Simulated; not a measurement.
# GePt4F8, r2SCAN: a self-consistent calculation at fixed positions

Program: an electronic-structure code (development build), plane waves with its own PAW datasets. The cell is a known structure type with other elements put in, at an estimated volume. It was generated, and needn't be a real material.

## Input

Lengths are in Å, energies in eV and positions fractional. Keys for the starting density, mixing and convergence are left out.

```yaml
crystal:
  lattice:
    - [0.0, 3.103384, 0.0]
    - [6.283708, -1.551692, 0.0]
    - [-0.698938, 1.551692, -7.958131]
  atoms:
    - { symbol: Ge, position: [0.0, 0.0, 0.0] }
    - { symbol: Pt, position: [0.7576, 0.1556, 0.6404] }
    - { symbol: Pt, position: [0.2424, 0.8444, 0.3596] }
    - { symbol: Pt, position: [0.4621, 0.6433, 0.7191] }
    - { symbol: Pt, position: [0.5379, 0.3567, 0.2809] }
    - { symbol: F, position: [0.1627, 0.1071, 0.7817] }
    - { symbol: F, position: [0.8373, 0.8929, 0.2183] }
    - { symbol: F, position: [0.6446, 0.8274, 0.5382] }
    - { symbol: F, position: [0.3554, 0.1726, 0.4618] }
    - { symbol: F, position: [0.4403, 0.8068, 0.9262] }
    - { symbol: F, position: [0.5597, 0.1932, 0.0738] }
    - { symbol: F, position: [0.8912, 0.476, 0.6936] }
    - { symbol: F, position: [0.1088, 0.524, 0.3064] }
kpoints:
  mp_grid: { grid: [6, 3, 3], shift: [0.5, 0.0, 0.0] }
magnetization:
  spin_polarized: false
scf:
  occupations: { method: methfessel_paxton, width: 0.0639 }
  lower_state_search: "off"
hamiltonian:
  pseudopotentials: { kind: paw }
  xc: r2scan
basis:
  ecutwfc: 500
```

## Result

- Free energy: -60899.1932 eV per cell, -4684.5533 eV per atom (its zero depends on the PAW datasets)
- Energy extrapolated to zero smearing: -60899.1935 eV per cell
- Valence electrons: 142
- k-points at the start of the run: 27
- Spin: not polarised

Electrons near each atom are the smooth valence density's integral over a sphere (radii in Å: Ge 1.40, Pt 1.40, F 0.96). The spheres may overlap, only waves up to 11 Å⁻¹ are summed, and the values aren't ionic charges.

| Atom | Electrons |
|---|---|
| Ge 1 | 13.53 |
| Pt 2 | 17.41 |
| Pt 3 | 17.41 |
| Pt 4 | 17.89 |
| Pt 5 | 17.89 |
| F 6 | 6.90 |
| F 7 | 6.90 |
| F 8 | 6.87 |
| F 9 | 6.87 |
| F 10 | 6.90 |
| F 11 | 6.90 |
| F 12 | 6.97 |
| F 13 | 6.97 |

Long-wave Fourier components of the smooth valence density, as its integral over the cell times exp(-iG·r), in electrons:

| h k l | d, Å | Re | Im |
|---|---|---|---|
| 0 0 1 | 7.958 | -17.5 | 0.00 |
| 0 1 0 | 6.260 | 18.4 | 0.00 |
| 0 1 -1 | 5.144 | 11.8 | 0.00 |
| 0 1 1 | 4.723 | 6.95 | 0.00 |
| 0 0 2 | 3.979 | -21.1 | 0.00 |
| 0 1 -2 | 3.499 | 44.2 | 0.00 |
| 0 1 2 | 3.232 | 13.9 | 0.00 |
| 0 2 0 | 3.130 | -5.35 | 0.00 |
| 0 2 -1 | 3.003 | -27.1 | 0.00 |
| 1 0 0 | 2.971 | -13.2 | 0.00 |
| 1 -1 1 | 2.971 | -13.2 | 0.00 |
| 1 0 1 | 2.948 | -0.71 | 0.00 |
| 1 -1 0 | 2.948 | -0.71 | 0.00 |
| 0 2 1 | 2.829 | 47.0 | 0.00 |

This state isn't known to be the ground state.
